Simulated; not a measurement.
# Sn4Au4Y4, r2SCAN: a self-consistent calculation at fixed positions

Program: an electronic-structure code (development build), plane waves with its own PAW datasets. The cell is a known structure type with other elements put in, at an estimated volume. It was generated, and needn't be a real material.

## Input

Lengths are in Å, energies in eV and positions fractional. Keys for the starting density, mixing and convergence are left out.

```yaml
crystal:
  lattice:
    - [7.40148, 0.0, 0.0]
    - [0.0, 4.614125, 0.0]
    - [0.0, 0.0, 7.961648]
  atoms:
    - { symbol: Sn, position: [0.301, 0.25, 0.41] }
    - { symbol: Sn, position: [0.199, 0.75, 0.91] }
    - { symbol: Sn, position: [0.801, 0.25, 0.09] }
    - { symbol: Sn, position: [0.699, 0.75, 0.59] }
    - { symbol: Au, position: [0.199, 0.25, 0.09] }
    - { symbol: Au, position: [0.301, 0.75, 0.59] }
    - { symbol: Au, position: [0.699, 0.25, 0.41] }
    - { symbol: Au, position: [0.801, 0.75, 0.91] }
    - { symbol: "Y", position: [0.0, 0.25, 0.7] }
    - { symbol: "Y", position: [0.5, 0.75, 0.2] }
    - { symbol: "Y", position: [0.5, 0.25, 0.8] }
    - { symbol: "Y", position: [0.0, 0.75, 0.3] }
kpoints:
  mp_grid: { grid: [3, 4, 3], shift: [0.0, 0.5, 0.5] }
magnetization:
  spin_polarized: false
scf:
  occupations: { method: gaussian, width: 0.0162 }
  lower_state_search: "off"
hamiltonian:
  pseudopotentials: { kind: paw }
  xc: r2scan
basis:
  ecutwfc: 500
```

## Result

- Free energy: -92257.3581 eV per cell, -7688.1132 eV per atom (its zero depends on the PAW datasets)
- Energy extrapolated to zero smearing: -92257.3578 eV per cell
- Valence electrons: 176
- k-points at the start of the run: 8
- Spin: not polarised

Electrons near each atom are the smooth valence density's integral over a sphere (radii in Å: Sn 1.40, Au 1.40, Y 1.40). The spheres may overlap, only waves up to 11 Å⁻¹ are summed, and the values aren't ionic charges.

| Atom | Electrons |
|---|---|
| Sn 1 | 12.48 |
| Sn 2 | 12.48 |
| Sn 3 | 12.48 |
| Sn 4 | 12.48 |
| Au 5 | 18.03 |
| Au 6 | 18.03 |
| Au 7 | 18.03 |
| Au 8 | 18.03 |
| Y 9 | 8.79 |
| Y 10 | 8.79 |
| Y 11 | 8.79 |
| Y 12 | 8.79 |

Long-wave Fourier components of the smooth valence density, as the integral over the cell of the density times exp(-iG·r), in electrons:

| h k l | d, Å | Re | Im |
|---|---|---|---|
| 1 0 1 | 5.421 | 19.2 | 0.00 |
| 1 0 -1 | 5.421 | 19.2 | 0.00 |
| 0 1 1 | 3.992 | -26.4 | 0.00 |
| 0 1 -1 | 3.992 | 26.4 | 0.00 |
| 0 0 2 | 3.981 | 19.4 | 0.00 |
| 2 0 0 | 3.701 | -49.1 | 0.00 |
| 1 1 1 | 3.514 | -12.9 | 0.00 |
| 1 1 -1 | 3.514 | -12.9 | 0.00 |
| 1 -1 1 | 3.514 | 12.9 | 0.00 |
| 1 -1 -1 | 3.514 | 12.9 | 0.00 |
| 1 0 2 | 3.506 | -13.7 | 0.00 |
| 1 0 -2 | 3.506 | 13.7 | 0.00 |
| 2 0 1 | 3.356 | -4.96 | 0.00 |
| 2 0 -1 | 3.356 | 4.96 | 0.00 |

This state isn't known to be the ground state.
